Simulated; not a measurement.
# MoCl6K2, a composed functional: a self-consistent calculation at fixed positions

Program: an electronic-structure code (development build), plane waves with its own PAW datasets. The cell is strained, with displaced atoms. It was generated, and needn't be a real material.

## Input

Lengths are in Å, energies in eV and positions fractional. Keys for the starting density, mixing and convergence are left out.

```yaml
crystal:
  lattice:
    - [0.134088, 4.998995, 4.958342]
    - [5.129025, 0.098367, 4.994063]
    - [4.986922, 4.892614, 0.240469]
  atoms:
    - { symbol: Mo, position: [0.96988, 0.011458, 0.020242] }
    - { symbol: Cl, position: [0.774915, 0.246174, 0.208928] }
    - { symbol: Cl, position: [0.230677, 0.7462, 0.240376] }
    - { symbol: Cl, position: [0.247556, 0.751301, 0.765548] }
    - { symbol: Cl, position: [0.774283, 0.232784, 0.771876] }
    - { symbol: Cl, position: [0.248878, 0.20986, 0.756008] }
    - { symbol: Cl, position: [0.724176, 0.799556, 0.234327] }
    - { symbol: K, position: [0.306757, 0.264432, 0.198904] }
    - { symbol: K, position: [0.7993, 0.72428, 0.747461] }
kpoints:
  mp_grid: { grid: [3, 3, 4], shift: [0.0, 0.0, 0.0] }
magnetization:
  spin_polarized: false
scf:
  occupations: { method: fermi_dirac }
  lower_state_search: "off"
hamiltonian:
  pseudopotentials: { kind: paw }
  xc:
    exchange: { pbe: { weight: 1.0, kappa: 0.522, mu: 0.2339 } }
    correlation: pbesol
basis:
  ecutwfc: 420
```

## Result

- Free energy: -14546.3258 eV per cell, -1616.2584 eV per atom (its zero depends on the PAW datasets)
- Energy extrapolated to zero smearing: -14546.1750 eV per cell
- Valence electrons: 74
- k-points at the start of the run: 19
- Spin: not polarised

Electrons near each atom are the smooth valence density's integral over a sphere (radii in Å: Mo 1.40, Cl 1.28, K 1.40). The spheres may overlap, only waves up to 11 Å⁻¹ are summed, and the values aren't ionic charges.

| Atom | Electrons |
|---|---|
| Mo 1 | 13.13 |
| Cl 2 | 6.39 |
| Cl 3 | 6.25 |
| Cl 4 | 6.20 |
| Cl 5 | 6.36 |
| Cl 6 | 6.27 |
| Cl 7 | 6.31 |
| K 8 | 7.81 |
| K 9 | 7.79 |

Long-wave Fourier components of the smooth valence density, as its integral over the cell times exp(-iG·r), in electrons:

| h k l | d, Å | Re | Im |
|---|---|---|---|
| 1 1 1 | 5.856 | 16.7 | 0.13 |
| 0 1 0 | 5.698 | 13.5 | -0.83 |
| 1 0 0 | 5.648 | 12.5 | 1.87 |
| 0 0 1 | 5.483 | 17.3 | -0.81 |
| 0 1 1 | 4.985 | 8.07 | -5.63 |
| 1 0 1 | 4.893 | 8.29 | 4.83 |
| 1 1 0 | 4.847 | 8.68 | 4.56 |
| 1 2 1 | 3.577 | 12.3 | -1.84 |
| 2 1 1 | 3.518 | 10.9 | -5.39 |
| 1 -1 0 | 3.498 | 10.1 | 0.45 |
| 1 1 2 | 3.486 | 12.0 | -0.37 |
| 1 0 -1 | 3.382 | 9.79 | -1.64 |
| 0 1 -1 | 3.373 | 11.4 | -1.91 |
| 1 2 2 | 3.050 | 9.98 | -1.63 |

This state isn't known to be the ground state.
